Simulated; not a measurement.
# Y2Na2S4, a composed functional: a self-consistent calculation at fixed positions

Program: an electronic-structure code (development build), plane waves with its own PAW datasets. The cell is strained, with displaced atoms. It was generated, and needn't be a real material.

## Input

Lengths are in Å, energies in eV and positions fractional. Keys for the starting density, mixing and convergence are left out.

```yaml
crystal:
  lattice:
    - [6.080803, 3.498955, 0.053694]
    - [-2.041132, 3.523545, 0.049594]
    - [-2.030605, 1.27635, 6.703661]
  atoms:
    - { symbol: "Y", position: [0.269681, 0.288994, 0.485557] }
    - { symbol: "Y", position: [0.747638, 0.818073, 0.470727] }
    - { symbol: Na, position: [0.014278, 0.0291, 0.995457] }
    - { symbol: Na, position: [0.483984, 0.483442, 0.038394] }
    - { symbol: S, position: [0.156668, 0.621194, 0.749439] }
    - { symbol: S, position: [0.615555, 0.115799, 0.720969] }
    - { symbol: S, position: [0.33254, 0.802581, 0.270814] }
    - { symbol: S, position: [0.884821, 0.341378, 0.263162] }
kpoints:
  mp_grid: { grid: [2, 3, 2], shift: [0, 0, 0] }
magnetization:
  spin_polarized: false
scf:
  occupations: { method: fermi_dirac }
hamiltonian:
  pseudopotentials: { kind: paw }
  xc:
    exchange: pbe
    correlation: pbe
    exx: [{ coeff: 0.215, omega: 0.861 }, { coeff: 0.075 }]
basis:
  ecutwfc: 420
```

## Result

The hybrid ran on the mesh above. Its free energy and density were then corrected to a 3×5×3 mesh, by adding the change that a PBE run showed between the two meshes.

- Free energy: -14297.4822 eV per cell, -1787.1853 eV per atom (its zero depends on the PAW datasets)
- Valence electrons: 64
- k-points at the start of the run: 8
- Spin: not polarised

Electrons near each atom are the smooth valence density's integral over a sphere (radii in Å: Y 1.40, Na 1.40, S 1.32). The spheres may overlap, only waves up to 11 Å⁻¹ are summed, and the values aren't ionic charges.

| Atom | Electrons |
|---|---|
| Y 1 | 8.99 |
| Y 2 | 8.76 |
| Na 3 | 8.27 |
| Na 4 | 8.26 |
| S 5 | 5.30 |
| S 6 | 5.34 |
| S 7 | 5.57 |
| S 8 | 5.42 |

Long-wave Fourier components of the smooth valence density, as its integral over the cell times exp(-iG·r), in electrons:

| h k l | d, Å | Re | Im |
|---|---|---|---|
| 1 0 0 | 6.928 | -0.89 | -3.57 |
| 0 0 1 | 6.686 | -3.75 | -4.04 |
| 1 0 -1 | 5.241 | 1.51 | -1.80 |
| 1 0 1 | 4.472 | 2.34 | -1.38 |
| 0 1 1 | 3.922 | -0.87 | 1.20 |
| 0 1 0 | 3.868 | 0.26 | -2.02 |
| 1 -1 -1 | 3.481 | 2.49 | 0.25 |
| 2 0 0 | 3.464 | -0.34 | 1.32 |
| 1 1 0 | 3.446 | 5.58 | 4.90 |
| 1 1 1 | 3.349 | 12.9 | -7.44 |
| 0 0 2 | 3.343 | 11.9 | 0.54 |
| 1 -1 0 | 3.312 | 12.4 | 6.03 |
| 2 0 -1 | 3.295 | 12.5 | -1.70 |
| 1 0 -2 | 3.215 | -0.12 | -4.53 |

This state isn't known to be the ground state.
